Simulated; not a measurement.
# AuPd3As4S4, a composed functional: a self-consistent calculation at fixed positions

Program: an electronic-structure code (development build), plane waves with its own PAW datasets. The cell is a crystal's, with a point defect. It was generated, and needn't be a real material.

## Input

Lengths are in Å, energies in eV and positions fractional. Keys for the starting density, mixing and convergence are left out.

```yaml
crystal:
  lattice:
    - [6.126459, -0.063969, 0.016763]
    - [-0.063969, 6.113462, -0.096088]
    - [0.016763, -0.096088, 6.025987]
  atoms:
    - { symbol: Au, position: [0.990134, 0.993631, 0.990363] }
    - { symbol: Pd, position: [0.52515, 0.983408, 0.491212] }
    - { symbol: Pd, position: [0.490822, 0.518654, 0.010722] }
    - { symbol: Pd, position: [0.026772, 0.486094, 0.486271] }
    - { symbol: As, position: [0.607598, 0.624316, 0.612919] }
    - { symbol: As, position: [0.869745, 0.398982, 0.113937] }
    - { symbol: As, position: [0.101308, 0.880217, 0.390743] }
    - { symbol: As, position: [0.379521, 0.111263, 0.883261] }
    - { symbol: S, position: [0.393272, 0.398601, 0.386098] }
    - { symbol: S, position: [0.107819, 0.609527, 0.890351] }
    - { symbol: S, position: [0.886531, 0.0944, 0.615338] }
    - { symbol: S, position: [0.614232, 0.919758, 0.131859] }
kpoints:
  mp_grid: { grid: [3, 3, 3], shift: [0.5, 0.5, 0.5] }
magnetization:
  spin_polarized: false
scf:
  occupations: { method: cold, width: 0.1561 }
  lower_state_search: "off"
hamiltonian:
  pseudopotentials: { kind: paw }
  xc: { exchange: r2scan, correlation: pbesol }
basis:
  ecutwfc: 500
```

## Result

- Free energy: -57276.9983 eV per cell, -4773.0832 eV per atom (its zero depends on the PAW datasets)
- Energy extrapolated to zero smearing: -57277.0062 eV per cell
- Valence electrons: 157
- k-points at the start of the run: 14
- Spin: not polarised

Electrons near each atom are the smooth valence density's integral over a sphere (radii in Å: Au 1.40, Pd 1.40, As 1.40, S 1.32). The spheres may overlap, only waves up to 11 Å⁻¹ are summed, and the values aren't ionic charges.

| Atom | Electrons |
|---|---|
| Au 1 | 18.00 |
| Pd 2 | 17.50 |
| Pd 3 | 17.31 |
| Pd 4 | 17.34 |
| As 5 | 14.05 |
| As 6 | 14.01 |
| As 7 | 14.02 |
| As 8 | 13.94 |
| S 9 | 5.42 |
| S 10 | 5.37 |
| S 11 | 5.46 |
| S 12 | 5.48 |

Long-wave Fourier components of the smooth valence density, as its integral over the cell times exp(-iG·r), in electrons:

| h k l | d, Å | Re | Im |
|---|---|---|---|
| 1 0 0 | 6.125 | 0.36 | 1.24 |
| 0 1 0 | 6.110 | 1.03 | 4.66 |
| 0 0 1 | 6.024 | -0.05 | -2.39 |
| 1 -1 0 | 4.372 | 1.77 | -6.86 |
| 0 1 -1 | 4.359 | -0.31 | -18.7 |
| 1 0 1 | 4.306 | 2.07 | -13.6 |
| 1 0 -1 | 4.284 | -1.53 | 14.1 |
| 1 1 0 | 4.282 | 0.54 | -11.6 |
| 0 1 1 | 4.223 | -0.40 | -11.7 |
| 1 -1 1 | 3.583 | 25.3 | 4.38 |
| 1 1 -1 | 3.521 | 26.3 | 5.02 |
| 1 -1 -1 | 3.495 | 26.5 | -17.6 |
| 1 1 1 | 3.460 | 29.0 | -9.60 |
| 2 0 0 | 3.063 | 53.0 | -4.15 |

This state isn't known to be the ground state.
